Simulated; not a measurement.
# Co2Cl4, r2SCAN: a self-consistent calculation at fixed positions

Program: an electronic-structure code (development build), plane waves with its own PAW datasets. The cell is a known structure type with other elements put in, at an estimated volume. It was generated, and needn't be a real material.

## Input

Lengths are in Å, energies in eV and positions fractional. Keys for the starting density, mixing and convergence are left out.

```yaml
crystal:
  lattice:
    - [5.76335937, 0.0, 0.0]
    - [0.0, 5.76335937, 0.0]
    - [0.0, 0.0, 3.78855395]
  atoms:
    - { symbol: Co, position: [0.0, 0.0, 0.0], spin: 3.0 }
    - { symbol: Co, position: [0.5, 0.5, 0.5], spin: -3.0 }
    - { symbol: Cl, position: [0.304, 0.304, 0.0] }
    - { symbol: Cl, position: [0.696, 0.696, 0.0] }
    - { symbol: Cl, position: [0.804, 0.196, 0.5] }
    - { symbol: Cl, position: [0.196, 0.804, 0.5] }
kpoints:
  mp_grid: { grid: [3, 3, 5], shift: [0.5, 0.5, 0.5] }
magnetization:
  spin_polarized: true
scf:
  occupations: { method: fermi_dirac, width: 0.0104 }
hamiltonian:
  pseudopotentials: { kind: paw }
  xc: r2scan
basis:
  ecutwfc: 500
```

## Result

- Free energy: -14602.9890 eV per cell, -2433.8315 eV per atom (its zero depends on the PAW datasets)
- Energy extrapolated to zero smearing: -14602.9890 eV per cell
- Valence electrons: 62
- k-points at the start of the run: 12
- Spin: collinear
- Total spin moment of the cell: about 0.0 μB

Electrons near each atom are the smooth valence density's integral over a sphere (radii in Å: Co 1.39, Cl 1.28). The spheres may overlap, only waves up to 11 Å⁻¹ are summed, and the values aren't ionic charges. The spin moments are the program's own, from other spheres that don't overlap.

| Atom | Electrons | Spin moment, μB |
|---|---|---|
| Co 1 | 15.96 | 2.60 |
| Co 2 | 15.96 | -2.60 |
| Cl 3 | 6.27 | -0.03 |
| Cl 4 | 6.27 | -0.03 |
| Cl 5 | 6.27 | 0.03 |
| Cl 6 | 6.27 | 0.03 |

Long-wave Fourier components of the smooth valence density, as its integral over the cell times exp(-iG·r), in electrons:

| h k l | d, Å | Re | Im |
|---|---|---|---|
| 1 1 0 | 4.075 | 30.0 | 0.00 |
| 1 -1 0 | 4.075 | 30.0 | 0.00 |
| 0 1 1 | 3.166 | 20.4 | 0.00 |
| 0 1 -1 | 3.166 | 20.4 | 0.00 |
| 1 0 1 | 3.166 | 20.4 | 0.00 |
| 1 0 -1 | 3.166 | 20.4 | 0.00 |
| 0 2 0 | 2.882 | 14.2 | 0.00 |
| 2 0 0 | 2.882 | 14.2 | 0.00 |
| 1 1 1 | 2.775 | -11.0 | 0.00 |
| 1 1 -1 | 2.775 | -11.0 | 0.00 |
| 1 -1 1 | 2.775 | 11.0 | 0.00 |
| 1 -1 -1 | 2.775 | 11.0 | 0.00 |
| 1 2 0 | 2.578 | 6.47 | 0.00 |
| 1 -2 0 | 2.578 | -6.47 | 0.00 |

This state isn't known to be the ground state.
